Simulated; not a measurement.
# Ag2InLa, r2SCAN: a self-consistent calculation at fixed positions

Program: an electronic-structure code (development build), plane waves with its own PAW datasets. The cell is strained, with displaced atoms. It was generated, and needn't be a real material.

## Input

Lengths are in Å, energies in eV and positions fractional. Keys for the starting density, mixing and convergence are left out.

```yaml
crystal:
  lattice:
    - [-0.050264, 3.546271, 3.519163]
    - [3.580297, -0.075068, 3.543966]
    - [3.503952, 3.49473, 0.001277]
  atoms:
    - { symbol: Ag, position: [0.252402, 0.207293, 0.316452] }
    - { symbol: Ag, position: [0.736294, 0.735422, 0.7492] }
    - { symbol: In, position: [0.103779, 0.030041, 0.924111] }
    - { symbol: La, position: [0.545661, 0.470582, 0.551078] }
kpoints:
  mp_grid: { grid: [4, 4, 5], shift: [0.0, 0.0, 0.0] }
magnetization:
  spin_polarized: false
scf:
  occupations: { method: tetrahedron }
  lower_state_search: "off"
hamiltonian:
  pseudopotentials: { kind: paw }
  xc: r2scan
basis:
  ecutwfc: 500
```

## Result

- Free energy: -27084.6512 eV per cell, -6771.1628 eV per atom (its zero depends on the PAW datasets)
- Valence electrons: 62
- k-points at the start of the run: 42
- Spin: not polarised

Electrons near each atom are the smooth valence density's integral over a sphere (radii in Å: Ag 1.40, In 1.40, La 1.40). The spheres may overlap, only waves up to 11 Å⁻¹ are summed, and the values aren't ionic charges.

| Atom | Electrons |
|---|---|
| Ag 1 | 18.25 |
| Ag 2 | 18.23 |
| In 3 | 11.64 |
| La 4 | 8.33 |

Long-wave Fourier components of the smooth valence density, as the integral over the cell of the density times exp(-iG·r), in electrons:

| h k l | d, Å | Re | Im |
|---|---|---|---|
| 0 1 0 | 4.169 | 5.96 | -2.47 |
| 1 0 0 | 4.130 | 0.16 | -4.10 |
| 1 1 1 | 4.054 | 8.54 | -0.83 |
| 0 0 1 | 4.052 | -3.48 | 7.53 |
| 0 1 1 | 3.566 | -14.6 | 2.51 |
| 1 0 1 | 3.556 | -14.1 | 0.16 |
| 1 1 0 | 3.531 | -16.6 | -13.0 |
| 1 -1 0 | 2.564 | 30.0 | -7.32 |
| 1 2 1 | 2.518 | 29.3 | 0.16 |
| 0 1 -1 | 2.514 | 26.6 | 5.28 |
| 1 0 -1 | 2.500 | 26.1 | -0.42 |
| 2 1 1 | 2.498 | 26.4 | -6.06 |
| 1 1 2 | 2.474 | 27.6 | -4.97 |
| 0 2 1 | 2.174 | 4.03 | 0.55 |

This state isn't known to be the ground state.
